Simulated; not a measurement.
# S6Dy4, r2SCAN: a self-consistent calculation at fixed positions

Program: an electronic-structure code (development build), plane waves with its own PAW datasets. The cell is a known structure type with other elements put in, then strained and with its atoms displaced. It was generated, and needn't be a real material.

## Input

Lengths are in Å, energies in eV and positions fractional. Keys for the starting density, mixing and convergence are left out.

```yaml
crystal:
  lattice:
    - [3.295212, -6.16612, 0.036673]
    - [4.182763, 6.137429, -0.021334]
    - [0.027013, -3.966191, 5.821953]
  atoms:
    - { symbol: S, position: [0.56531, 0.771574, 0.243715] }
    - { symbol: S, position: [0.233451, 0.772417, 0.98305] }
    - { symbol: S, position: [0.938622, 0.731279, 0.512142] }
    - { symbol: S, position: [0.45412, 0.252524, 0.750934] }
    - { symbol: S, position: [0.788687, 0.313768, 0.050545] }
    - { symbol: S, position: [0.9915, 0.215561, 0.490322] }
    - { symbol: Dy, position: [0.342438, 0.034925, 0.370779] }
    - { symbol: Dy, position: [0.177664, 0.503158, 0.177705] }
    - { symbol: Dy, position: [0.630891, 0.944303, 0.631127] }
    - { symbol: Dy, position: [0.902534, 0.556861, 0.831565] }
kpoints:
  mp_grid: { grid: [3, 3, 3], shift: [0.5, 0.0, 0.5] }
magnetization:
  spin_polarized: false
scf:
  occupations: { method: fermi_dirac }
  lower_state_search: standard
hamiltonian:
  pseudopotentials: { kind: paw }
  xc: r2scan
basis:
  ecutwfc: 500
```

## Result

- Free energy: -47908.4903 eV per cell, -4790.8490 eV per atom (its zero depends on the PAW datasets)
- Energy extrapolated to zero smearing: -47907.9936 eV per cell
- Valence electrons: 116
- k-points at the start of the run: 14
- Spin: not polarised

Electrons near each atom are the smooth valence density's integral over a sphere (radii in Å: S 1.32, Dy 1.40). The spheres may overlap, only waves up to 11 Å⁻¹ are summed, and the values aren't ionic charges.

| Atom | Electrons |
|---|---|
| S 1 | 5.49 |
| S 2 | 5.46 |
| S 3 | 5.46 |
| S 4 | 5.36 |
| S 5 | 5.33 |
| S 6 | 5.46 |
| Dy 7 | 17.77 |
| Dy 8 | 17.83 |
| Dy 9 | 17.84 |
| Dy 10 | 17.84 |

Long-wave Fourier components of the smooth valence density, as its integral over the cell times exp(-iG·r), in electrons:

| h k l | d, Å | Re | Im |
|---|---|---|---|
| 0 1 0 | 6.271 | -0.53 | 8.92 |
| 0 0 1 | 5.803 | -7.47 | -1.25 |
| 1 -1 1 | 5.767 | 1.82 | -2.46 |
| 1 0 0 | 5.766 | 2.48 | -4.66 |
| 1 0 1 | 5.136 | -19.3 | 0.22 |
| 0 1 -1 | 5.100 | -33.2 | 1.31 |
| 1 -1 0 | 5.069 | -33.4 | -0.92 |
| 0 1 1 | 3.732 | -37.3 | 2.63 |
| 1 1 0 | 3.724 | -39.9 | 3.58 |
| 1 -2 1 | 3.699 | -32.5 | -2.16 |
| 1 -1 2 | 3.522 | 46.7 | -3.28 |
| 1 0 -1 | 3.499 | 44.8 | -4.89 |
| 2 -1 1 | 3.495 | 42.3 | -7.05 |
| 1 1 1 | 3.217 | 7.84 | -3.63 |

This state isn't known to be the ground state.
